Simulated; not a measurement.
# Hg4O8K8, PBE: a self-consistent calculation at fixed positions

Program: an electronic-structure code (development build), plane waves with its own PAW datasets. The cell is strained, with displaced atoms. It was generated, and needn't be a real material.

## Input

Lengths are in Å, energies in eV and positions fractional. Keys for the starting density, mixing and convergence are left out.

```yaml
crystal:
  lattice:
    - [-0.161675, 7.837518, -0.083511]
    - [7.79111, -0.161675, -0.093358]
    - [1.99056, 1.993386, -7.023908]
  atoms:
    - { symbol: Hg, position: [0.994599, 0.016325, 0.972727] }
    - { symbol: Hg, position: [0.01072, 0.507649, 0.985219] }
    - { symbol: Hg, position: [0.485565, 0.008283, 0.003385] }
    - { symbol: Hg, position: [0.500612, 0.495428, 0.972622] }
    - { symbol: O, position: [0.08884, 0.076413, 0.742865] }
    - { symbol: O, position: [0.102523, 0.589614, 0.716559] }
    - { symbol: O, position: [0.57386, 0.077603, 0.707604] }
    - { symbol: O, position: [0.544019, 0.601146, 0.730907] }
    - { symbol: O, position: [0.43878, 0.431345, 0.284514] }
    - { symbol: O, position: [0.449845, 0.899259, 0.276206] }
    - { symbol: O, position: [0.929403, 0.434033, 0.258456] }
    - { symbol: O, position: [0.924824, 0.934802, 0.272543] }
    - { symbol: K, position: [0.148915, 0.161313, 0.315363] }
    - { symbol: K, position: [0.163033, 0.691116, 0.348408] }
    - { symbol: K, position: [0.648553, 0.189726, 0.332621] }
    - { symbol: K, position: [0.667627, 0.66066, 0.347264] }
    - { symbol: K, position: [0.350153, 0.344089, 0.645688] }
    - { symbol: K, position: [0.334209, 0.810446, 0.638357] }
    - { symbol: K, position: [0.835964, 0.332099, 0.652525] }
    - { symbol: K, position: [0.812565, 0.819375, 0.68256] }
kpoints:
  mp_grid: { grid: [3, 3, 3], shift: [0.5, 0.5, 0.0] }
magnetization:
  spin_polarized: false
scf:
  occupations: { method: gaussian, width: 0.0132 }
  lower_state_search: "off"
hamiltonian:
  pseudopotentials: { kind: paw }
  xc: pbe
basis:
  ecutwfc: 420
```

## Result

- Free energy: -72092.2069 eV per cell, -3604.6103 eV per atom (its zero depends on the PAW datasets)
- Energy extrapolated to zero smearing: -72092.2069 eV per cell
- Valence electrons: 200
- k-points at the start of the run: 14
- Spin: not polarised

Electrons near each atom are the smooth valence density's integral over a sphere (radii in Å: Hg 1.40, O 0.95, K 1.40). The spheres may overlap, only waves up to 11 Å⁻¹ are summed, and the values aren't ionic charges.

| Atom | Electrons |
|---|---|
| Hg 1 | 19.63 |
| Hg 2 | 19.10 |
| Hg 3 | 18.81 |
| Hg 4 | 19.21 |
| O 5 | 5.99 |
| O 6 | 5.69 |
| O 7 | 5.54 |
| O 8 | 5.84 |
| O 9 | 5.52 |
| O 10 | 5.61 |
| O 11 | 5.64 |
| O 12 | 5.56 |
| K 13 | 7.87 |
| K 14 | 7.90 |
| K 15 | 7.90 |
| K 16 | 7.90 |
| K 17 | 7.91 |
| K 18 | 8.00 |
| K 19 | 7.86 |
| K 20 | 7.88 |

Long-wave Fourier components of the smooth valence density, as the integral over the cell of the density times exp(-iG·r), in electrons:

| h k l | d, Å | Re | Im |
|---|---|---|---|
| 1 0 0 | 7.497 | -3.13 | -2.47 |
| 0 1 0 | 7.451 | -1.92 | 0.77 |
| 0 0 1 | 6.977 | 30.8 | 6.04 |
| 1 0 1 | 6.057 | 5.61 | -0.87 |
| 0 1 1 | 6.043 | 0.25 | -6.92 |
| 1 -1 0 | 5.640 | 0.27 | 1.68 |
| 1 1 1 | 5.099 | -5.79 | 2.77 |
| 1 1 0 | 4.989 | 4.22 | -0.11 |
| 1 0 -1 | 4.498 | 1.90 | -1.14 |
| 0 1 -1 | 4.484 | 3.97 | -1.58 |
| 1 -1 -1 | 4.390 | 5.93 | -4.16 |
| 1 -1 1 | 4.382 | -1.30 | 3.92 |
| 2 0 1 | 3.792 | 60.2 | 2.73 |
| 0 2 1 | 3.773 | 71.1 | -1.41 |

This state isn't known to be the ground state.
